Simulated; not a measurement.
# TiCoSn, a composed functional: a self-consistent calculation at fixed positions

Program: an electronic-structure code (development build), plane waves with its own PAW datasets. The cell is strained, with displaced atoms. It was generated, and needn't be a real material.

## Input

Lengths are in Å, energies in eV and positions fractional. Keys for the starting density, mixing and convergence are left out.

```yaml
crystal:
  lattice:
    - [0.06798, 2.916923, 2.95523]
    - [3.05041, -0.01032, 3.033529]
    - [2.969937, 2.914749, 0.070154]
  atoms:
    - { symbol: Ti, position: [0.25041, 0.254822, 0.236112] }
    - { symbol: Co, position: [0.996106, 0.006902, 0.9987] }
    - { symbol: Sn, position: [0.512498, 0.497882, 0.506843] }
kpoints:
  mp_grid: { grid: [3, 3, 3], shift: [0, 0, 0] }
magnetization:
  spin_polarized: false
scf:
  occupations: { method: fermi_dirac }
hamiltonian:
  pseudopotentials: { kind: paw }
  xc:
    exchange: hjs_pbesol
    correlation: pbesol
    exx: { coeff: 0.338, omega: 0.165 }
basis:
  ecutwfc: 420
```

## Result

The hybrid ran on the mesh above. Its free energy and density were then corrected to a 5×5×5 mesh, by adding the change that a PBEsol run showed between the two meshes.

- Free energy: -13566.9634 eV per cell, -4522.3211 eV per atom (its zero depends on the PAW datasets)
- Valence electrons: 43
- k-points at the start of the run: 14
- Spin: not polarised

Electrons near each atom are the smooth valence density's integral over a sphere (radii in Å: Ti 1.40, Co 1.39, Sn 1.40). The spheres may overlap, only waves up to 11 Å⁻¹ are summed, and the values aren't ionic charges.

| Atom | Electrons |
|---|---|
| Ti 1 | 11.31 |
| Co 2 | 16.73 |
| Sn 3 | 12.66 |

Long-wave Fourier components of the smooth valence density, as its integral over the cell times exp(-iG·r), in electrons:

| h k l | d, Å | Re | Im |
|---|---|---|---|
| 0 1 0 | 3.472 | 4.10 | -8.74 |
| 1 1 1 | 3.456 | 3.97 | 8.83 |
| 1 0 0 | 3.353 | 4.41 | -6.78 |
| 0 0 1 | 3.350 | 5.12 | -7.29 |
| 0 1 1 | 2.973 | 13.5 | -1.11 |
| 1 1 0 | 2.957 | 13.4 | -0.52 |
| 1 0 1 | 2.921 | 13.3 | -1.17 |
| 1 2 1 | 2.151 | 21.1 | -0.97 |
| 1 -1 0 | 2.088 | 20.4 | 0.31 |
| 0 1 -1 | 2.081 | 20.3 | -0.79 |
| 1 1 2 | 2.079 | 20.3 | -0.14 |
| 2 1 1 | 2.075 | 20.2 | -0.62 |
| 1 0 -1 | 2.046 | 20.0 | -0.47 |
| 0 2 1 | 1.817 | 4.07 | 3.53 |

A later search on this cell and these settings reached a state 105 meV per atom lower, so the state above isn't the ground state.
